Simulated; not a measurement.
# PdO2Ag2, PBE: a self-consistent calculation at fixed positions

Program: an electronic-structure code (development build), plane waves with its own PAW datasets. The cell is strained, with displaced atoms. It was generated, and needn't be a real material.

## Input

Lengths are in Å, energies in eV and positions fractional. Keys for the starting density, mixing and convergence are left out.

```yaml
crystal:
  lattice:
    - [-0.017164, 3.104841, -0.038767]
    - [4.673546, -0.025993, 0.013472]
    - [2.313554, 1.603204, -5.003268]
  atoms:
    - { symbol: Pd, position: [0.042544, 0.992941, 0.98085] }
    - { symbol: O, position: [0.370434, 0.86785, 0.272306] }
    - { symbol: O, position: [0.595088, 0.133352, 0.750446] }
    - { symbol: Ag, position: [0.361416, 0.344007, 0.303412] }
    - { symbol: Ag, position: [0.65082, 0.629104, 0.71507] }
kpoints:
  mp_grid: { grid: [6, 4, 4], shift: [0.0, 0.5, 0.5] }
magnetization:
  spin_polarized: false
scf:
  occupations: { method: fermi_dirac }
  lower_state_search: "off"
hamiltonian:
  pseudopotentials: { kind: paw }
  xc: pbe
basis:
  ecutwfc: 420
```

## Result

- Free energy: -23283.9646 eV per cell, -4656.7929 eV per atom (its zero depends on the PAW datasets)
- Energy extrapolated to zero smearing: -23283.9512 eV per cell
- Valence electrons: 68
- k-points at the start of the run: 48
- Spin: not polarised

Electrons near each atom are the smooth valence density's integral over a sphere (radii in Å: Pd 1.40, O 0.95, Ag 1.40). The spheres may overlap, only waves up to 11 Å⁻¹ are summed, and the values aren't ionic charges.

| Atom | Electrons |
|---|---|
| Pd 1 | 17.82 |
| O 2 | 5.53 |
| O 3 | 5.71 |
| Ag 4 | 17.89 |
| Ag 5 | 17.91 |

Long-wave Fourier components of the smooth valence density, as its integral over the cell times exp(-iG·r), in electrons:

| h k l | d, Å | Re | Im |
|---|---|---|---|
| 0 0 1 | 4.989 | 5.44 | 2.33 |
| 0 1 0 | 4.241 | 2.05 | -0.98 |
| 0 1 1 | 4.223 | 3.38 | 1.30 |
| 1 0 1 | 2.985 | -8.57 | -0.46 |
| 1 0 0 | 2.943 | -10.8 | -3.13 |
| 0 1 -1 | 2.717 | 25.5 | 1.83 |
| 0 1 2 | 2.703 | 25.8 | 3.18 |
| 1 -1 0 | 2.599 | 24.3 | -6.79 |
| 1 1 1 | 2.573 | 24.5 | -1.56 |
| 0 0 2 | 2.495 | -16.3 | 5.58 |
| 0 2 1 | 2.337 | 36.1 | 3.55 |
| 1 -1 1 | 2.328 | 5.17 | -0.74 |
| 1 1 2 | 2.303 | 3.91 | 0.55 |
| 1 0 2 | 2.298 | 33.4 | -3.31 |

This state isn't known to be the ground state.
